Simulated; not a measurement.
# F5AgSn, B3LYP: a self-consistent calculation at fixed positions

Program: an electronic-structure code (development build), plane waves with its own PAW datasets. The cell is a crystal's, with a point defect. It was generated, and needn't be a real material.

## Input

Lengths are in Å, energies in eV and positions fractional. Keys for the starting density, mixing and convergence are left out.

```yaml
crystal:
  lattice:
    - [5.156103, 0.070722, 0.037151]
    - [-2.443203, 4.572222, -0.054529]
    - [0.065963, -2.785241, 5.070959]
  atoms:
    - { symbol: F, position: [0.233948, 0.837323, 0.720144] }
    - { symbol: F, position: [0.756943, 0.153375, 0.265956] }
    - { symbol: F, position: [0.574944, 0.442655, 0.704167] }
    - { symbol: F, position: [0.861812, 0.131591, 0.754622] }
    - { symbol: F, position: [0.128753, 0.861539, 0.247766] }
    - { symbol: Ag, position: [0.986257, 0.982473, 0.007085] }
    - { symbol: Sn, position: [0.48308, 0.014257, 0.509976] }
kpoints:
  mp_grid: { grid: [3, 3, 2], shift: [0, 0, 0] }
magnetization:
  spin_polarized: false
scf:
  occupations: { method: fermi_dirac }
hamiltonian:
  pseudopotentials: { kind: paw }
  xc: b3lyp
basis:
  ecutwfc: 420
```

## Result

The hybrid ran on the mesh above. Its free energy and density were then corrected to a 4×5×4 mesh, by adding the change that a BLYP run showed between the two meshes.

- Free energy: -17695.3966 eV per cell, -2527.9138 eV per atom (its zero depends on the PAW datasets)
- Valence electrons: 68
- k-points at the start of the run: 10
- Spin: not polarised

Electrons near each atom are the smooth valence density's integral over a sphere (radii in Å: F 0.96, Ag 1.40, Sn 1.40). The spheres may overlap, only waves up to 11 Å⁻¹ are summed, and the values aren't ionic charges.

| Atom | Electrons |
|---|---|
| F 1 | 6.74 |
| F 2 | 6.73 |
| F 3 | 6.82 |
| F 4 | 6.71 |
| F 5 | 6.76 |
| Ag 6 | 18.19 |
| Sn 7 | 12.74 |

Long-wave Fourier components of the smooth valence density, as its integral over the cell times exp(-iG·r), in electrons:

| h k l | d, Å | Re | Im |
|---|---|---|---|
| 0 0 1 | 5.048 | 1.93 | 6.21 |
| 1 0 0 | 4.449 | 9.10 | 3.45 |
| 0 1 -1 | 4.344 | 4.87 | 8.57 |
| 1 -1 0 | 4.230 | -1.85 | -6.94 |
| 0 1 0 | 4.018 | 33.5 | -1.14 |
| 1 -1 1 | 3.829 | 23.5 | 5.90 |
| 1 0 -1 | 3.820 | 24.9 | 8.43 |
| 1 0 1 | 3.001 | 22.3 | -4.03 |
| 1 -1 -1 | 2.862 | 20.4 | 0.28 |
| 0 1 -2 | 2.857 | 9.38 | 1.77 |
| 1 1 -1 | 2.684 | 10.5 | -1.57 |
| 1 -2 1 | 2.588 | 6.35 | -3.46 |
| 0 1 1 | 2.587 | 5.83 | -2.84 |
| 2 -1 0 | 2.574 | 1.92 | 7.17 |

This state isn't known to be the ground state.
